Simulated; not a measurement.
# BaVO3, a composed functional: a self-consistent calculation at fixed positions

Program: an electronic-structure code (development build), plane waves with its own PAW datasets. The cell is a known structure type with other elements put in, at an estimated volume. It was generated, and needn't be a real material.

## Input

Lengths are in Å, energies in eV and positions fractional. Keys for the starting density, mixing and convergence are left out.

```yaml
crystal:
  lattice:
    - [4.0190519, 0.0, 0.0]
    - [0.0, 4.0190519, 0.0]
    - [0.0, 0.0, 4.0190519]
  atoms:
    - { symbol: Ba, position: [0.5, 0.5, 0.5] }
    - { symbol: V, position: [0.0, 0.0, 0.0] }
    - { symbol: O, position: [0.5, 0.0, 0.0] }
    - { symbol: O, position: [0.0, 0.5, 0.0] }
    - { symbol: O, position: [0.0, 0.0, 0.5] }
kpoints:
  mp_grid: { grid: [3, 3, 3], shift: [0, 0, 0] }
magnetization:
  spin_polarized: false
scf:
  occupations: { method: fermi_dirac }
hamiltonian:
  pseudopotentials: { kind: paw }
  xc:
    exchange: pbe
    correlation: pbe
    exx: [{ coeff: 0.384, omega: 1.063 }, { coeff: 0.089 }]
basis:
  ecutwfc: 420
```

## Result

The hybrid ran on the mesh above. Its free energy and density were then corrected to a 5×5×5 mesh, by adding the change that a PBE run showed between the two meshes.

- Free energy: -10573.1461 eV per cell, -2114.6292 eV per atom (its zero depends on the PAW datasets)
- Valence electrons: 41
- k-points at the start of the run: 4
- Spin: not polarised

Electrons near each atom are the smooth valence density's integral over a sphere (radii in Å: Ba 1.40, V 1.40, O 0.95). The spheres may overlap, only waves up to 11 Å⁻¹ are summed, and the values aren't ionic charges.

| Atom | Electrons |
|---|---|
| Ba 1 | 7.42 |
| V 2 | 12.67 |
| O 3 | 5.69 |
| O 4 | 5.69 |
| O 5 | 5.69 |

Long-wave Fourier components of the smooth valence density, as its integral over the cell times exp(-iG·r), in electrons:

| h k l | d, Å | Re | Im |
|---|---|---|---|
| 0 0 1 | 4.019 | 9.54 | 0.00 |
| 0 1 0 | 4.019 | 9.54 | 0.00 |
| 1 0 0 | 4.019 | 9.54 | 0.00 |
| 0 1 1 | 2.842 | 6.51 | 0.00 |
| 0 1 -1 | 2.842 | 6.51 | 0.00 |
| 1 0 1 | 2.842 | 6.51 | 0.00 |
| 1 0 -1 | 2.842 | 6.51 | 0.00 |
| 1 1 0 | 2.842 | 6.51 | 0.00 |
| 1 -1 0 | 2.842 | 6.51 | 0.00 |
| 1 1 1 | 2.320 | -6.17 | 0.00 |
| 1 1 -1 | 2.320 | -6.17 | 0.00 |
| 1 -1 1 | 2.320 | -6.17 | 0.00 |
| 1 -1 -1 | 2.320 | -6.17 | 0.00 |
| 0 0 2 | 2.010 | 15.7 | 0.00 |

This state isn't known to be the ground state.
